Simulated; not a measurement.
# Pb2CoTeO6, HSE06: a self-consistent calculation at fixed positions

Program: an electronic-structure code (development build), plane waves with its own PAW datasets. The cell is strained, with displaced atoms. It was generated, and needn't be a real material.

## Input

Lengths are in Å, energies in eV and positions fractional. Keys for the starting density, mixing and convergence are left out.

```yaml
crystal:
  lattice:
    - [-2.777729, 2.801728, 3.899487]
    - [3.034821, -2.853657, 4.118063]
    - [2.849043, 2.924971, -3.936217]
  atoms:
    - { symbol: Pb, position: [0.26414, 0.754444, 0.510125] }
    - { symbol: Pb, position: [0.780137, 0.231829, 0.491704] }
    - { symbol: Co, position: [0.008418, 0.992537, 0.005213] }
    - { symbol: Te, position: [0.499031, 0.513342, 0.01493] }
    - { symbol: O, position: [0.263455, 0.291804, 0.547953] }
    - { symbol: O, position: [0.236686, 0.723511, 0.982281] }
    - { symbol: O, position: [0.762052, 0.728093, 0.506907] }
    - { symbol: O, position: [0.742717, 0.25265, 0.994801] }
    - { symbol: O, position: [0.264258, 0.278535, 0.994776] }
    - { symbol: O, position: [0.740779, 0.713153, 0.99496] }
kpoints:
  mp_grid: { grid: [2, 2, 3], shift: [0, 0, 0] }
magnetization:
  spin_polarized: false
scf:
  occupations: { method: fermi_dirac, width: 0.0402 }
hamiltonian:
  pseudopotentials: { kind: paw }
  xc: hse06
basis:
  ecutwfc: 420
```

## Result

The hybrid ran on the mesh above. Its free energy and density were then corrected to a 4×4×4 mesh, by adding the change that a PBE run showed between the two meshes.

- Free energy: -39324.1441 eV per cell, -3932.4144 eV per atom (its zero depends on the PAW datasets)
- Valence electrons: 97
- k-points at the start of the run: 8
- Spin: not polarised

Electrons near each atom are the smooth valence density's integral over a sphere (radii in Å: Pb 1.40, Co 1.39, Te 1.40, O 0.95). The spheres may overlap, only waves up to 11 Å⁻¹ are summed, and the values aren't ionic charges.

| Atom | Electrons |
|---|---|
| Pb 1 | 11.67 |
| Pb 2 | 11.71 |
| Co 3 | 16.29 |
| Te 4 | 15.40 |
| O 5 | 5.72 |
| O 6 | 5.76 |
| O 7 | 5.66 |
| O 8 | 5.67 |
| O 9 | 5.81 |
| O 10 | 5.77 |

Long-wave Fourier components of the smooth valence density, as its integral over the cell times exp(-iG·r), in electrons:

| h k l | d, Å | Re | Im |
|---|---|---|---|
| 0 1 0 | 4.885 | -1.47 | 1.71 |
| 0 1 -1 | 4.688 | 0.18 | 1.11 |
| 1 0 0 | 4.626 | 2.88 | -0.92 |
| 1 0 -1 | 4.599 | -1.91 | -1.24 |
| 0 0 1 | 4.152 | 16.9 | 1.46 |
| 1 -1 0 | 4.049 | 16.7 | 2.50 |
| 1 1 -1 | 4.003 | 17.1 | 3.45 |
| 1 -1 -1 | 2.937 | 26.8 | -2.93 |
| 1 1 0 | 2.933 | 27.2 | 0.29 |
| 0 2 -1 | 2.926 | 27.1 | 1.77 |
| 1 -1 1 | 2.862 | 26.0 | -3.23 |
| 1 1 -2 | 2.833 | 26.4 | -0.83 |
| 2 0 -1 | 2.773 | 24.9 | -3.41 |
| 0 1 1 | 2.546 | 1.89 | 0.68 |

This state isn't known to be the ground state.
